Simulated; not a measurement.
# Rh4Bi4, PBE0: a self-consistent calculation at fixed positions

Program: an electronic-structure code (development build), plane waves with its own PAW datasets. The cell is a known structure type with other elements put in, then strained and with its atoms displaced. It was generated, and needn't be a real material.

## Input

Lengths are in Å, energies in eV and positions fractional. Keys for the starting density, mixing and convergence are left out.

```yaml
crystal:
  lattice:
    - [6.231023, -0.026182, -0.083871]
    - [-0.016933, 4.093257, -0.02929]
    - [-0.088821, -0.047963, 6.788461]
  atoms:
    - { symbol: Rh, position: [0.006035, 0.245159, 0.189825] }
    - { symbol: Rh, position: [0.499854, 0.747702, 0.693866] }
    - { symbol: Rh, position: [0.514456, 0.27462, 0.304049] }
    - { symbol: Rh, position: [0.996018, 0.770364, 0.790005] }
    - { symbol: Bi, position: [0.210764, 0.226244, 0.604898] }
    - { symbol: Bi, position: [0.302035, 0.751996, 0.111665] }
    - { symbol: Bi, position: [0.678268, 0.255399, 0.916814] }
    - { symbol: Bi, position: [0.795938, 0.755053, 0.399919] }
kpoints:
  mp_grid: { grid: [2, 3, 2], shift: [0, 0, 0] }
magnetization:
  spin_polarized: false
scf:
  occupations: { method: fermi_dirac }
hamiltonian:
  pseudopotentials: { kind: paw }
  xc: pbe0
basis:
  ecutwfc: 420
```

## Result

The hybrid ran on the mesh above. Its free energy and density were then corrected to a 3×5×3 mesh, by adding the change that a PBE run showed between the two meshes.

- Free energy: -75207.4895 eV per cell, -9400.9362 eV per atom (its zero depends on the PAW datasets)
- Valence electrons: 128
- k-points at the start of the run: 8
- Spin: not polarised

Electrons near each atom are the smooth valence density's integral over a sphere (radii in Å: Rh 1.40, Bi 1.40). The spheres may overlap, only waves up to 11 Å⁻¹ are summed, and the values aren't ionic charges.

| Atom | Electrons |
|---|---|
| Rh 1 | 16.23 |
| Rh 2 | 16.28 |
| Rh 3 | 16.33 |
| Rh 4 | 16.19 |
| Bi 5 | 12.86 |
| Bi 6 | 12.85 |
| Bi 7 | 12.86 |
| Bi 8 | 12.87 |

Long-wave Fourier components of the smooth valence density, as its integral over the cell times exp(-iG·r), in electrons:

| h k l | d, Å | Re | Im |
|---|---|---|---|
| 0 0 1 | 6.786 | -0.54 | -1.03 |
| 1 0 0 | 6.229 | -2.79 | 0.45 |
| 1 0 -1 | 4.651 | 4.96 | -0.25 |
| 1 0 1 | 4.529 | 7.83 | 0.24 |
| 0 1 0 | 4.093 | 1.50 | 0.16 |
| 0 1 -1 | 3.527 | 23.9 | -6.10 |
| 0 1 1 | 3.483 | -24.3 | 0.33 |
| 1 -1 0 | 3.434 | 4.70 | -2.66 |
| 1 1 0 | 3.407 | 4.11 | -0.40 |
| 0 0 2 | 3.393 | -26.3 | -3.90 |
| 2 0 0 | 3.115 | 18.6 | -3.14 |
| 1 1 -1 | 3.078 | 24.0 | 2.53 |
| 1 -1 -1 | 3.067 | -26.0 | -1.20 |
| 1 -1 1 | 3.061 | -22.3 | 2.97 |

This state isn't known to be the ground state.
